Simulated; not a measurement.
# CoZn17O18, PBEsol +U: a self-consistent calculation at fixed positions

Program: an electronic-structure code (development build), plane waves with its own PAW datasets. The cell is a crystal's, with a point defect. It was generated, and needn't be a real material.

## Input

Lengths are in Å, energies in eV and positions fractional. Keys for the starting density, mixing and convergence are left out.

```yaml
crystal:
  lattice:
    - [9.73994893, 0.0, 0.0]
    - [-4.86997446, 8.4350432, 0.0]
    - [0.0, 0.0, 5.24333917]
  atoms:
    - { symbol: Co, position: [0.111111111, 0.888888889, 0.0], spin: 3.0 }
    - { symbol: Zn, position: [0.111111111, 0.222222222, 0.0] }
    - { symbol: Zn, position: [0.111111111, 0.555555556, 0.0] }
    - { symbol: Zn, position: [0.444444444, 0.888888889, 0.0] }
    - { symbol: Zn, position: [0.444444444, 0.222222222, 0.0] }
    - { symbol: Zn, position: [0.444444444, 0.555555556, 0.0] }
    - { symbol: Zn, position: [0.777777778, 0.888888889, 0.0] }
    - { symbol: Zn, position: [0.777777778, 0.222222222, 0.0] }
    - { symbol: Zn, position: [0.777777778, 0.555555556, 0.0] }
    - { symbol: Zn, position: [0.222222222, 0.777777778, 0.5] }
    - { symbol: Zn, position: [0.222222222, 0.111111111, 0.5] }
    - { symbol: Zn, position: [0.222222222, 0.444444444, 0.5] }
    - { symbol: Zn, position: [0.555555556, 0.777777778, 0.5] }
    - { symbol: Zn, position: [0.555555556, 0.111111111, 0.5] }
    - { symbol: Zn, position: [0.555555556, 0.444444444, 0.5] }
    - { symbol: Zn, position: [0.888888889, 0.777777778, 0.5] }
    - { symbol: Zn, position: [0.888888889, 0.111111111, 0.5] }
    - { symbol: Zn, position: [0.888888889, 0.444444444, 0.5] }
    - { symbol: O, position: [0.111111111, 0.888888889, 0.385316001] }
    - { symbol: O, position: [0.111111111, 0.222222222, 0.379] }
    - { symbol: O, position: [0.111111111, 0.555555556, 0.379] }
    - { symbol: O, position: [0.444444444, 0.888888889, 0.379] }
    - { symbol: O, position: [0.444444444, 0.222222222, 0.379] }
    - { symbol: O, position: [0.444444444, 0.555555556, 0.379] }
    - { symbol: O, position: [0.777777778, 0.888888889, 0.379] }
    - { symbol: O, position: [0.777777778, 0.222222222, 0.379] }
    - { symbol: O, position: [0.777777778, 0.555555556, 0.379] }
    - { symbol: O, position: [0.224081657, 0.775918343, 0.876975076] }
    - { symbol: O, position: [0.224081657, 0.11482998, 0.876975076] }
    - { symbol: O, position: [0.222222222, 0.444444444, 0.879] }
    - { symbol: O, position: [0.555555556, 0.777777778, 0.879] }
    - { symbol: O, position: [0.555555556, 0.111111111, 0.879] }
    - { symbol: O, position: [0.555555556, 0.444444444, 0.879] }
    - { symbol: O, position: [0.88517002, 0.775918343, 0.876975076] }
    - { symbol: O, position: [0.888888889, 0.111111111, 0.879] }
    - { symbol: O, position: [0.888888889, 0.444444444, 0.879] }
kpoints:
  mp_grid: { grid: [2, 2, 4], shift: [0.0, 0.0, 0.0] }
magnetization:
  spin_polarized: true
scf:
  occupations: { method: gaussian, width: 0.0195 }
hamiltonian:
  pseudopotentials: { kind: paw }
  xc: pbesol
  hubbard:
    projectors: all-electron-ortho-atomic
    sites: [{ species: Co, l: d, u_eff: 2.76 }]
basis:
  ecutwfc: 420
```

## Result

- Free energy: -70967.7004 eV per cell, -1971.3250 eV per atom (its zero depends on the PAW datasets)
- Energy extrapolated to zero smearing: -70967.7004 eV per cell
- Valence electrons: 329
- k-points at the start of the run: 6
- Spin: collinear

Electrons near each atom are the smooth valence density's integral over a sphere (radii in Å: Co 1.39, Zn 1.40, O 0.95). The spheres may overlap, only waves up to 11 Å⁻¹ are summed, and the values aren't ionic charges. The spin moments are the program's own, from other spheres that don't overlap.

| Atom | Electrons | Spin moment, μB |
|---|---|---|
| Co 1 | 16.55 | 2.43 |
| Zn 2 | 11.83 | 0.00 |
| Zn 3 | 11.83 | 0.00 |
| Zn 4 | 11.83 | 0.00 |
| Zn 5 | 11.83 | 0.00 |
| Zn 6 | 11.81 | 0.00 |
| Zn 7 | 11.83 | 0.00 |
| Zn 8 | 11.81 | 0.00 |
| Zn 9 | 11.83 | 0.00 |
| Zn 10 | 11.84 | 0.00 |
| Zn 11 | 11.84 | 0.00 |
| Zn 12 | 11.82 | 0.00 |
| Zn 13 | 11.82 | 0.00 |
| Zn 14 | 11.82 | 0.00 |
| Zn 15 | 11.82 | 0.00 |
| Zn 16 | 11.84 | 0.00 |
| Zn 17 | 11.82 | 0.00 |
| Zn 18 | 11.82 | 0.00 |
| O 19 | 5.70 | 0.05 |
| O 20 | 5.69 | 0.00 |
| O 21 | 5.69 | 0.00 |
| O 22 | 5.69 | 0.00 |
| O 23 | 5.69 | 0.00 |
| O 24 | 5.69 | 0.00 |
| O 25 | 5.69 | 0.00 |
| O 26 | 5.69 | 0.00 |
| O 27 | 5.69 | 0.00 |
| O 28 | 5.70 | 0.05 |
| O 29 | 5.70 | 0.05 |
| O 30 | 5.69 | 0.00 |
| O 31 | 5.69 | 0.00 |
| O 32 | 5.69 | 0.00 |
| O 33 | 5.69 | 0.00 |
| O 34 | 5.70 | 0.05 |
| O 35 | 5.69 | 0.00 |
| O 36 | 5.69 | 0.00 |

Eigenvalues of the Hubbard occupation matrices (spin up; spin down):

- Co 1 3d: 0.99 0.99 0.99 1.00 1.00; 0.12 0.12 0.12 0.99 0.99

Long-wave Fourier components of the smooth valence density, as its integral over the cell times exp(-iG·r), in electrons:

| h k l | d, Å | Re | Im |
|---|---|---|---|
| 0 1 0 | 8.435 | 3.49 | 3.04 |
| 1 0 0 | 8.435 | 3.49 | -3.04 |
| 1 -1 0 | 8.435 | 0.89 | -4.55 |
| 0 0 1 | 5.243 | 4.35 | 0.32 |
| 1 1 0 | 4.870 | 4.27 | 0.00 |
| 1 -2 0 | 4.870 | -2.13 | -3.69 |
| 2 -1 0 | 4.870 | -2.13 | -3.69 |
| 0 1 1 | 4.453 | 3.04 | 2.73 |
| 0 1 -1 | 4.453 | 3.27 | 2.67 |
| 1 0 1 | 4.453 | 3.27 | -2.67 |
| 1 0 -1 | 4.453 | 3.04 | -2.73 |
| 1 -1 1 | 4.453 | 0.85 | -4.00 |
| 1 -1 -1 | 4.453 | 0.68 | -4.17 |
| 0 2 0 | 4.218 | 0.45 | 4.14 |

This state isn't known to be the ground state.
